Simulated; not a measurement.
# Pr3Ga3Ce3, a composed functional: a self-consistent calculation at fixed positions

Program: an electronic-structure code (development build), plane waves with its own PAW datasets. The cell is a known structure type with other elements put in, at an estimated volume. It was generated, and needn't be a real material.

## Input

Lengths are in Å, energies in eV and positions fractional. Keys for the starting density, mixing and convergence are left out.

```yaml
crystal:
  lattice:
    - [7.627507, 0.0, 0.0]
    - [-3.813753, 6.605615, 0.0]
    - [0.0, 0.0, 4.562914]
  atoms:
    - { symbol: Pr, position: [0.57754, 0.0, 0.5] }
    - { symbol: Pr, position: [0.42246, 0.42246, 0.5] }
    - { symbol: Pr, position: [0.0, 0.57754, 0.5] }
    - { symbol: Ga, position: [0.24041, 0.0, 0.0] }
    - { symbol: Ga, position: [0.75959, 0.75959, 0.0] }
    - { symbol: Ga, position: [0.0, 0.24041, 0.0] }
    - { symbol: Ce, position: [0.3333, 0.6667, 0.0] }
    - { symbol: Ce, position: [0.6667, 0.3333, 0.0] }
    - { symbol: Ce, position: [0.0, 0.0, 0.5] }
kpoints:
  mp_grid: { grid: [3, 3, 4], shift: [0.0, 0.0, 0.0] }
magnetization:
  spin_polarized: false
scf:
  occupations: { method: gaussian, width: 0.0306 }
  lower_state_search: "off"
hamiltonian:
  pseudopotentials: { kind: paw }
  xc: { exchange: { b88: 0.33, slater: 0.67 }, correlation: pbe }
basis:
  ecutwfc: 420
```

## Result

- Free energy: -50725.2184 eV per cell, -5636.1354 eV per atom (its zero depends on the PAW datasets)
- Energy extrapolated to zero smearing: -50725.2073 eV per cell
- Valence electrons: 114
- k-points at the start of the run: 12
- Spin: not polarised

Electrons near each atom are the smooth valence density's integral over a sphere (radii in Å: Pr 1.40, Ga 1.40, Ce 1.40). The spheres may overlap, only waves up to 11 Å⁻¹ are summed, and the values aren't ionic charges.

| Atom | Electrons |
|---|---|
| Pr 1 | 10.51 |
| Pr 2 | 10.51 |
| Pr 3 | 10.51 |
| Ga 4 | 12.04 |
| Ga 5 | 12.04 |
| Ga 6 | 12.04 |
| Ce 7 | 9.57 |
| Ce 8 | 9.57 |
| Ce 9 | 9.49 |

Long-wave Fourier components of the smooth valence density, as its integral over the cell times exp(-iG·r), in electrons:

| h k l | d, Å | Re | Im |
|---|---|---|---|
| 0 1 0 | 6.606 | 5.11 | 0.00 |
| 1 0 0 | 6.606 | 5.11 | 0.00 |
| 1 -1 0 | 6.606 | 5.10 | 0.00 |
| 0 0 1 | 4.563 | 14.3 | 0.00 |
| 1 1 0 | 3.814 | 1.37 | -6.16 |
| 1 -2 0 | 3.814 | 1.37 | -6.16 |
| 2 -1 0 | 3.814 | 1.37 | 6.16 |
| 0 1 1 | 3.754 | 4.45 | 0.00 |
| 0 1 -1 | 3.754 | 4.45 | 0.00 |
| 1 0 1 | 3.754 | 4.45 | 0.00 |
| 1 0 -1 | 3.754 | 4.45 | 0.00 |
| 1 -1 1 | 3.754 | 4.45 | 0.00 |
| 1 -1 -1 | 3.754 | 4.45 | 0.00 |
| 0 2 0 | 3.303 | 3.98 | 0.00 |

This state isn't known to be the ground state.
